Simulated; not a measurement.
# Se4SnCdV2, PBE +U: a self-consistent calculation at fixed positions

Program: an electronic-structure code (development build), plane waves with its own PAW datasets. The cell is a known structure type with other elements put in, at an estimated volume. It was generated, and needn't be a real material.

## Input

Lengths are in Å, energies in eV and positions fractional. Keys for the starting density, mixing and convergence are left out.

```yaml
crystal:
  lattice:
    - [0.0, 5.9293, 0.0]
    - [5.9293, 0.0, 0.0]
    - [2.96465, 2.96465, -5.795391]
  atoms:
    - { symbol: Se, position: [0.39975, 0.39975, 0.7247] }
    - { symbol: Se, position: [0.60025, 0.12445, 0.2753] }
    - { symbol: Se, position: [0.87555, 0.87555, 0.7247] }
    - { symbol: Se, position: [0.12445, 0.60025, 0.2753] }
    - { symbol: Sn, position: [0.5, 0.5, 0.0] }
    - { symbol: Cd, position: [0.0, 0.0, 0.0] }
    - { symbol: V, position: [0.75, 0.25, 0.5], spin: 2, spin_axis: [0.41446, 0.41446, -0.81021] }
    - { symbol: V, position: [0.25, 0.75, 0.5], spin: -2, spin_axis: [0.41446, 0.41446, -0.81021] }
kpoints:
  mp_grid: { grid: [4, 4, 3], shift: [0.5, 0.5, 0.0] }
magnetization:
  noncollinear: true
  spin_orbit: false
scf:
  occupations: { method: fermi_dirac }
hamiltonian:
  pseudopotentials: { kind: paw }
  xc: pbe
  hubbard:
    projectors: all-electron-ortho-atomic
    sites: [{ species: V, l: d, u_eff: 4.54 }]
basis:
  ecutwfc: 420
```

## Result

- Free energy: -41976.2017 eV per cell, -5247.0252 eV per atom (its zero depends on the PAW datasets)
- Energy extrapolated to zero smearing: -41976.1652 eV per cell
- Valence electrons: 124
- k-points at the start of the run: 48 (the crystal's symmetry wasn't imposed)
- Spin: spinor wavefunctions
- Total spin moment of the cell: about (-2.6, -2.6, 5.2) μB

Electrons near each atom are the smooth valence density's integral over a sphere (radii in Å: Se 1.40, Sn 1.40, Cd 1.40, V 1.40). The spheres may overlap, only waves up to 11 Å⁻¹ are summed, and the values aren't ionic charges. The spin moments are the program's own, under a smooth weight round each atom that overlaps its neighbours', so an atom can show some of a neighbour's spin and they needn't add up to the total.

| Atom | Electrons | Spin moment (x, y, z), μB |
|---|---|---|
| Se 1 | 15.25 | 0.00, 0.00, 0.00 |
| Se 2 | 15.24 | 0.01, 0.01, -0.01 |
| Se 3 | 15.25 | 0.00, 0.00, 0.00 |
| Se 4 | 15.24 | 0.00, 0.00, -0.01 |
| Sn 5 | 12.41 | 0.01, 0.01, -0.01 |
| Cd 6 | 18.69 | -0.01, -0.01, 0.03 |
| V 7 | 12.21 | -1.11, -1.11, 2.17 |
| V 8 | 12.09 | -1.00, -1.00, 1.95 |

Eigenvalues of the Hubbard occupation matrices (spin and orbital together):

- V 7 3d: 0.02 0.03 0.06 0.06 0.07 0.11 0.81 0.85 0.94 0.96
- V 8 3d: 0.03 0.04 0.07 0.08 0.11 0.18 0.24 0.96 0.97 0.98

Long-wave Fourier components of the smooth valence density, as its integral over the cell times exp(-iG·r), in electrons:

| h k l | d, Å | Re | Im |
|---|---|---|---|
| 0 0 1 | 5.795 | -2.24 | 0.01 |
| 0 1 0 | 5.279 | 3.23 | -0.09 |
| 0 1 1 | 5.279 | 3.23 | 0.09 |
| 1 0 0 | 5.279 | 3.15 | 0.09 |
| 1 0 1 | 5.279 | 3.15 | -0.09 |
| 1 1 1 | 4.193 | 6.32 | 0.00 |
| 1 -1 0 | 4.193 | 6.26 | 0.00 |
| 1 1 0 | 3.397 | 41.5 | 46.3 |
| 1 1 2 | 3.397 | 41.5 | -46.3 |
| 1 -1 1 | 3.397 | 41.5 | 46.3 |
| 1 -1 -1 | 3.397 | 41.5 | -46.3 |
| 0 1 2 | 3.237 | 8.35 | -0.12 |
| 0 1 -1 | 3.237 | 8.35 | 0.12 |
| 1 0 2 | 3.237 | 8.56 | 0.11 |

This state isn't known to be the ground state.
